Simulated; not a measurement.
# AgS4SrLi2, a composed functional: a self-consistent calculation at fixed positions

Program: an electronic-structure code (development build), plane waves with its own PAW datasets. The cell is a known structure type with other elements put in, at an estimated volume. It was generated, and needn't be a real material.

## Input

Lengths are in Å, energies in eV and positions fractional. Keys for the starting density, mixing and convergence are left out.

```yaml
crystal:
  lattice:
    - [-3.271809, 3.271809, 3.876458]
    - [3.271809, -3.271809, 3.876458]
    - [3.271809, 3.271809, -3.876458]
  atoms:
    - { symbol: Ag, position: [0.5, 0.5, 0.0] }
    - { symbol: S, position: [0.14205, 0.53335, 0.0] }
    - { symbol: S, position: [0.46665, 0.46665, 0.6087] }
    - { symbol: S, position: [0.53335, 0.14205, 0.0] }
    - { symbol: S, position: [0.85795, 0.85795, 0.3913] }
    - { symbol: Sr, position: [0.0, 0.0, 0.0] }
    - { symbol: Li, position: [0.75, 0.25, 0.5] }
    - { symbol: Li, position: [0.25, 0.75, 0.5] }
kpoints:
  mp_grid: { grid: [4, 4, 4], shift: [0.5, 0.5, 0.5] }
magnetization:
  spin_polarized: false
scf:
  occupations: { method: fermi_dirac }
  lower_state_search: "off"
hamiltonian:
  pseudopotentials: { kind: paw }
  xc: { exchange: slater, correlation: vwn5 }
basis:
  ecutwfc: 420
```

## Result

- Free energy: -14790.9496 eV per cell, -1848.8687 eV per atom (its zero depends on the PAW datasets)
- Energy extrapolated to zero smearing: -14790.8106 eV per cell
- Valence electrons: 59
- k-points at the start of the run: 11
- Spin: not polarised

Electrons near each atom are the smooth valence density's integral over a sphere (radii in Å: Ag 1.40, S 1.32, Sr 1.40, Li 1.40). The spheres may overlap, only waves up to 11 Å⁻¹ are summed, and the values aren't ionic charges.

| Atom | Electrons |
|---|---|
| Ag 1 | 18.75 |
| S 2 | 5.36 |
| S 3 | 5.36 |
| S 4 | 5.36 |
| S 5 | 5.36 |
| Sr 6 | 8.00 |
| Li 7 | 2.83 |
| Li 8 | 2.83 |

Long-wave Fourier components of the smooth valence density, as its integral over the cell times exp(-iG·r), in electrons:

| h k l | d, Å | Re | Im |
|---|---|---|---|
| 0 1 0 | 5.001 | -12.1 | 0.00 |
| 0 1 -1 | 5.001 | -12.1 | 0.00 |
| 1 0 0 | 5.001 | -12.1 | 0.00 |
| 1 0 -1 | 5.001 | -12.1 | 0.00 |
| 0 0 1 | 4.627 | 19.8 | 0.00 |
| 1 -1 0 | 4.627 | 19.8 | 0.00 |
| 1 1 -1 | 3.877 | 9.47 | 0.00 |
| 1 -1 1 | 3.272 | 12.8 | 0.00 |
| 1 -1 -1 | 3.272 | 12.8 | 0.00 |
| 0 2 -1 | 2.971 | 20.2 | -8.22 |
| 1 1 0 | 2.971 | 20.2 | 8.22 |
| 1 1 -2 | 2.971 | 20.2 | 8.22 |
| 2 0 -1 | 2.971 | 20.2 | -8.22 |
| 0 1 1 | 2.738 | -6.31 | -4.46 |

This state isn't known to be the ground state.
